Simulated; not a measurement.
# Sb4Cu4Te4, r2SCAN: a self-consistent calculation at fixed positions

Program: an electronic-structure code (development build), plane waves with its own PAW datasets. The cell is a known structure type with other elements put in, at an estimated volume. It was generated, and needn't be a real material.

## Input

Lengths are in Å, energies in eV and positions fractional. Keys for the starting density, mixing and convergence are left out.

```yaml
crystal:
  lattice:
    - [5.999634, 0.0, 0.0]
    - [0.0, 4.060503, 0.0]
    - [0.0, 0.0, 12.410237]
  atoms:
    - { symbol: Sb, position: [0.37413, 0.25, 0.65349] }
    - { symbol: Sb, position: [0.12587, 0.75, 0.15349] }
    - { symbol: Sb, position: [0.87413, 0.25, 0.84651] }
    - { symbol: Sb, position: [0.62587, 0.75, 0.34651] }
    - { symbol: Cu, position: [0.92535, 0.25, 0.53337] }
    - { symbol: Cu, position: [0.57465, 0.75, 0.03337] }
    - { symbol: Cu, position: [0.42535, 0.25, 0.96663] }
    - { symbol: Cu, position: [0.07465, 0.75, 0.46663] }
    - { symbol: Te, position: [0.17383, 0.25, 0.3779] }
    - { symbol: Te, position: [0.32617, 0.75, 0.8779] }
    - { symbol: Te, position: [0.67383, 0.25, 0.1221] }
    - { symbol: Te, position: [0.82617, 0.75, 0.6221] }
kpoints:
  mp_grid: { grid: [3, 5, 2], shift: [0.0, 0.5, 0.5] }
magnetization:
  spin_polarized: false
scf:
  occupations: { method: methfessel_paxton, width: 0.1641 }
  lower_state_search: "off"
hamiltonian:
  pseudopotentials: { kind: paw }
  xc: r2scan
basis:
  ecutwfc: 500
```

## Result

- Free energy: -80494.1730 eV per cell, -6707.8477 eV per atom (its zero depends on the PAW datasets)
- Energy extrapolated to zero smearing: -80494.1709 eV per cell
- Valence electrons: 200
- k-points at the start of the run: 6
- Spin: not polarised

Electrons near each atom are the smooth valence density's integral over a sphere (radii in Å: Sb 1.40, Cu 1.40, Te 1.40). The spheres may overlap, only waves up to 11 Å⁻¹ are summed, and the values aren't ionic charges.

| Atom | Electrons |
|---|---|
| Sb 1 | 12.81 |
| Sb 2 | 12.81 |
| Sb 3 | 12.81 |
| Sb 4 | 12.81 |
| Cu 5 | 19.02 |
| Cu 6 | 19.02 |
| Cu 7 | 19.02 |
| Cu 8 | 19.02 |
| Te 9 | 14.25 |
| Te 10 | 14.25 |
| Te 11 | 14.25 |
| Te 12 | 14.25 |

Long-wave Fourier components of the smooth valence density, as its integral over the cell times exp(-iG·r), in electrons:

| h k l | d, Å | Re | Im |
|---|---|---|---|
| 0 0 2 | 6.205 | 48.5 | 0.00 |
| 1 0 1 | 5.402 | -58.2 | 0.00 |
| 1 0 -1 | 5.402 | -58.2 | 0.00 |
| 1 0 2 | 4.313 | 24.9 | 0.00 |
| 1 0 -2 | 4.313 | -24.9 | 0.00 |
| 0 1 1 | 3.859 | 16.6 | 0.00 |
| 0 1 -1 | 3.859 | -16.6 | 0.00 |
| 1 0 3 | 3.406 | -58.0 | 0.00 |
| 1 0 -3 | 3.406 | -58.0 | 0.00 |
| 1 1 1 | 3.246 | 14.1 | 0.00 |
| 1 1 -1 | 3.246 | 14.1 | 0.00 |
| 1 -1 1 | 3.246 | -14.1 | 0.00 |
| 1 -1 -1 | 3.246 | -14.1 | 0.00 |
| 0 0 4 | 3.103 | -26.0 | 0.00 |

This state isn't known to be the ground state.
